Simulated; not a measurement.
# Mo2Se2, RPBE: a self-consistent calculation at fixed positions

Program: an electronic-structure code (development build), plane waves with its own PAW datasets. The cell is a known structure type with other elements put in, at an estimated volume. It was generated, and needn't be a real material.

## Input

Lengths are in Å, energies in eV and positions fractional. Keys for the starting density, mixing and convergence are left out.

```yaml
crystal:
  lattice:
    - [2.9989208, 0.0, 0.0]
    - [0.0, 2.9989208, 0.0]
    - [0.0, 0.0, 9.24667221]
  atoms:
    - { symbol: Mo, position: [0.0, 0.5, 0.608], spin: 2, spin_axis: [1.0, 0.0, 0.0] }
    - { symbol: Mo, position: [0.5, 0.0, 0.392], spin: 2, spin_axis: [-0.5, 0.86602, 0.0] }
    - { symbol: Se, position: [0.0, 0.5, 0.13] }
    - { symbol: Se, position: [0.5, 0.0, 0.87] }
kpoints:
  mp_grid: { grid: [6, 6, 2], shift: [0.0, 0.0, 0.0] }
magnetization:
  noncollinear: true
  spin_orbit: false
scf:
  occupations: { method: fermi_dirac, width: 0.0255 }
hamiltonian:
  pseudopotentials: { kind: paw }
  xc: rpbe
basis:
  ecutwfc: 420
```

## Result

- Free energy: -20873.5087 eV per cell, -5218.3772 eV per atom (its zero depends on the PAW datasets)
- Energy extrapolated to zero smearing: -20873.5024 eV per cell
- Valence electrons: 60
- k-points at the start of the run: 20
- Spin: spinor wavefunctions
- Total spin moment of the cell: about (0.1, 0.2, 0.0) μB

Electrons near each atom are the smooth valence density's integral over a sphere (radii in Å: Mo 1.40, Se 1.40). The spheres may overlap, only waves up to 11 Å⁻¹ are summed, and the values aren't ionic charges. The spin moments are the program's own, under a smooth weight round each atom that overlaps its neighbours', so an atom can show some of a neighbour's spin and they needn't add up to the total.

| Atom | Electrons | Spin moment (x, y, z), μB |
|---|---|---|
| Mo 1 | 12.36 | 0.04, 0.07, 0.00 |
| Mo 2 | 12.36 | 0.04, 0.07, 0.00 |
| Se 3 | 14.73 | 0.00, 0.00, 0.00 |
| Se 4 | 14.73 | 0.00, 0.00, 0.00 |

Long-wave Fourier components of the smooth valence density, as its integral over the cell times exp(-iG·r), in electrons:

| h k l | d, Å | Re | Im |
|---|---|---|---|
| 0 0 1 | 9.247 | 0.55 | 0.00 |
| 0 0 2 | 4.623 | 3.04 | 0.00 |
| 0 0 3 | 3.082 | -10.2 | 0.00 |
| 0 1 1 | 2.853 | 0.00 | 6.27 |
| 0 1 -1 | 2.853 | 0.00 | -6.27 |
| 1 0 1 | 2.853 | 0.00 | -6.27 |
| 1 0 -1 | 2.853 | 0.00 | 6.27 |
| 0 1 2 | 2.516 | 0.00 | 31.1 |
| 0 1 -2 | 2.516 | 0.00 | -31.1 |
| 1 0 2 | 2.516 | 0.00 | -31.1 |
| 1 0 -2 | 2.516 | 0.00 | 31.1 |
| 0 0 4 | 2.312 | -27.6 | 0.00 |
| 0 1 3 | 2.149 | 0.00 | 1.75 |
| 0 1 -3 | 2.149 | 0.00 | -1.75 |

This state isn't known to be the ground state.
